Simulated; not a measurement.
# Al2N6Ti8, r2SCAN: a self-consistent calculation at fixed positions

Program: an electronic-structure code (development build), plane waves with its own PAW datasets. The cell is strained, with displaced atoms. It was generated, and needn't be a real material.

## Input

Lengths are in Å, energies in eV and positions fractional. Keys for the starting density, mixing and convergence are left out.

```yaml
crystal:
  lattice:
    - [1.398918, 2.564741, 0.020299]
    - [-1.542308, 2.647527, -0.031539]
    - [0.405482, -0.050762, 22.684087]
  atoms:
    - { symbol: Al, position: [0.359258, 0.304563, 0.254056] }
    - { symbol: Al, position: [0.687022, 0.654213, 0.754664] }
    - { symbol: "N", position: [0.007772, 0.013384, 0.003171] }
    - { symbol: "N", position: [0.031074, 0.99473, 0.497694] }
    - { symbol: Ti, position: [0.011459, 0.995594, 0.154592] }
    - { symbol: Ti, position: [0.987227, 0.008745, 0.657153] }
    - { symbol: Ti, position: [0.979006, 0.998904, 0.34908] }
    - { symbol: Ti, position: [0.018637, 0.004344, 0.844222] }
    - { symbol: Ti, position: [0.35896, 0.331724, 0.060921] }
    - { symbol: Ti, position: [0.672099, 0.654364, 0.554817] }
    - { symbol: Ti, position: [0.312453, 0.357381, 0.4412] }
    - { symbol: Ti, position: [0.694085, 0.627981, 0.943283] }
    - { symbol: "N", position: [0.677947, 0.654324, 0.107211] }
    - { symbol: "N", position: [0.360644, 0.307994, 0.60526] }
    - { symbol: "N", position: [0.643238, 0.693845, 0.397821] }
    - { symbol: "N", position: [0.300658, 0.346929, 0.887961] }
kpoints:
  mp_grid: { grid: [7, 7, 1], shift: [0.5, 0.0, 0.0] }
magnetization:
  spin_polarized: false
scf:
  occupations: { method: fermi_dirac }
  lower_state_search: "off"
hamiltonian:
  pseudopotentials: { kind: paw }
  xc: r2scan
basis:
  ecutwfc: 500
```

## Result

- Free energy: -23448.9025 eV per cell, -1465.5564 eV per atom (its zero depends on the PAW datasets)
- Energy extrapolated to zero smearing: -23448.8329 eV per cell
- Valence electrons: 132
- k-points at the start of the run: 25
- Spin: not polarised

Electrons near each atom are the smooth valence density's integral over a sphere (radii in Å: Al 1.40, N 1.02, Ti 1.40). The spheres may overlap, only waves up to 11 Å⁻¹ are summed, and the values aren't ionic charges.

| Atom | Electrons |
|---|---|
| Al 1 | 2.22 |
| Al 2 | 2.32 |
| N 3 | 5.01 |
| N 4 | 5.06 |
| Ti 5 | 11.63 |
| Ti 6 | 11.41 |
| Ti 7 | 11.63 |
| Ti 8 | 11.83 |
| Ti 9 | 11.92 |
| Ti 10 | 11.69 |
| Ti 11 | 12.06 |
| Ti 12 | 11.58 |
| N 13 | 5.27 |
| N 14 | 5.15 |
| N 15 | 5.29 |
| N 16 | 5.22 |

Long-wave Fourier components of the smooth valence density, as the integral over the cell of the density times exp(-iG·r), in electrons:

| h k l | d, Å | Re | Im |
|---|---|---|---|
| 0 0 1 | 22.673 | -0.46 | -0.24 |
| 0 0 2 | 11.337 | 26.4 | 0.50 |
| 0 0 3 | 7.558 | -1.85 | -3.08 |
| 0 0 4 | 5.668 | -28.4 | 0.28 |
| 0 0 5 | 4.535 | -0.08 | -0.87 |
| 0 0 6 | 3.779 | 7.17 | -1.15 |
| 0 0 7 | 3.239 | 0.82 | 3.64 |
| 0 0 8 | 2.834 | -9.68 | -0.08 |
| 0 1 0 | 2.621 | 10.8 | -1.19 |
| 0 1 -1 | 2.613 | -0.46 | -1.12 |
| 1 1 0 | 2.603 | 13.8 | -1.08 |
| 0 1 1 | 2.594 | -1.53 | -1.57 |
| 1 1 -1 | 2.587 | -2.68 | -1.06 |
| 1 1 1 | 2.585 | 4.10 | -1.31 |

This state isn't known to be the ground state.
